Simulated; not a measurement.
# Au8B2, PBE: a self-consistent calculation at fixed positions

Program: an electronic-structure code (development build), plane waves with its own PAW datasets. The cell is a known structure type with other elements put in, then strained and with its atoms displaced. It was generated, and needn't be a real material.

## Input

Lengths are in Å, energies in eV and positions fractional. Keys for the starting density, mixing and convergence are left out.

```yaml
crystal:
  lattice:
    - [5.071427, -0.065584, 0.035798]
    - [-0.064832, 5.092583, -0.018885]
    - [-1.065425, -0.013184, 7.359119]
  atoms:
    - { symbol: Au, position: [0.768349, 0.26557, 0.747094] }
    - { symbol: Au, position: [0.293837, 0.805959, 0.757787] }
    - { symbol: Au, position: [0.228196, 0.708898, 0.256056] }
    - { symbol: Au, position: [0.727719, 0.201834, 0.235006] }
    - { symbol: Au, position: [0.601197, 0.882949, 0.405054] }
    - { symbol: Au, position: [0.393819, 0.395004, 0.068918] }
    - { symbol: Au, position: [0.40372, 0.134856, 0.571799] }
    - { symbol: Au, position: [0.645711, 0.598604, 0.919806] }
    - { symbol: B, position: [0.974435, 0.020402, 0.984109] }
    - { symbol: B, position: [0.969777, 0.494111, 0.491132] }
kpoints:
  mp_grid: { grid: [4, 4, 3], shift: [0.0, 0.5, 0.5] }
magnetization:
  spin_polarized: false
scf:
  occupations: { method: fermi_dirac }
  lower_state_search: "off"
hamiltonian:
  pseudopotentials: { kind: paw }
  xc: pbe
basis:
  ecutwfc: 420
```

## Result

- Free energy: -105480.6964 eV per cell, -10548.0696 eV per atom (its zero depends on the PAW datasets)
- Energy extrapolated to zero smearing: -105480.6144 eV per cell
- Valence electrons: 158
- k-points at the start of the run: 24
- Spin: not polarised

Electrons near each atom are the smooth valence density's integral over a sphere (radii in Å: Au 1.40, B 1.15). The spheres may overlap, only waves up to 11 Å⁻¹ are summed, and the values aren't ionic charges.

| Atom | Electrons |
|---|---|
| Au 1 | 18.41 |
| Au 2 | 18.19 |
| Au 3 | 18.21 |
| Au 4 | 18.47 |
| Au 5 | 18.94 |
| Au 6 | 18.94 |
| Au 7 | 18.84 |
| Au 8 | 18.92 |
| B 9 | 2.17 |
| B 10 | 2.09 |

Long-wave Fourier components of the smooth valence density, as its integral over the cell times exp(-iG·r), in electrons:

| h k l | d, Å | Re | Im |
|---|---|---|---|
| 0 0 1 | 7.366 | 2.48 | -0.90 |
| 0 1 0 | 5.091 | 1.41 | -2.77 |
| 1 0 0 | 5.023 | -45.9 | 4.32 |
| 1 0 -1 | 4.441 | 3.34 | 3.53 |
| 0 1 -1 | 4.202 | -37.5 | -0.58 |
| 0 1 1 | 4.174 | -30.4 | 0.49 |
| 1 0 1 | 3.909 | 0.40 | 2.75 |
| 0 0 2 | 3.683 | -21.4 | 2.95 |
| 1 -1 0 | 3.624 | -31.5 | -0.74 |
| 1 1 0 | 3.529 | 25.6 | 1.36 |
| 1 -1 -1 | 3.379 | 8.83 | -2.66 |
| 1 1 -1 | 3.316 | -1.23 | -1.66 |
| 1 0 -2 | 3.185 | 5.93 | -1.36 |
| 1 -1 1 | 3.138 | 43.7 | -0.22 |

This state isn't known to be the ground state.
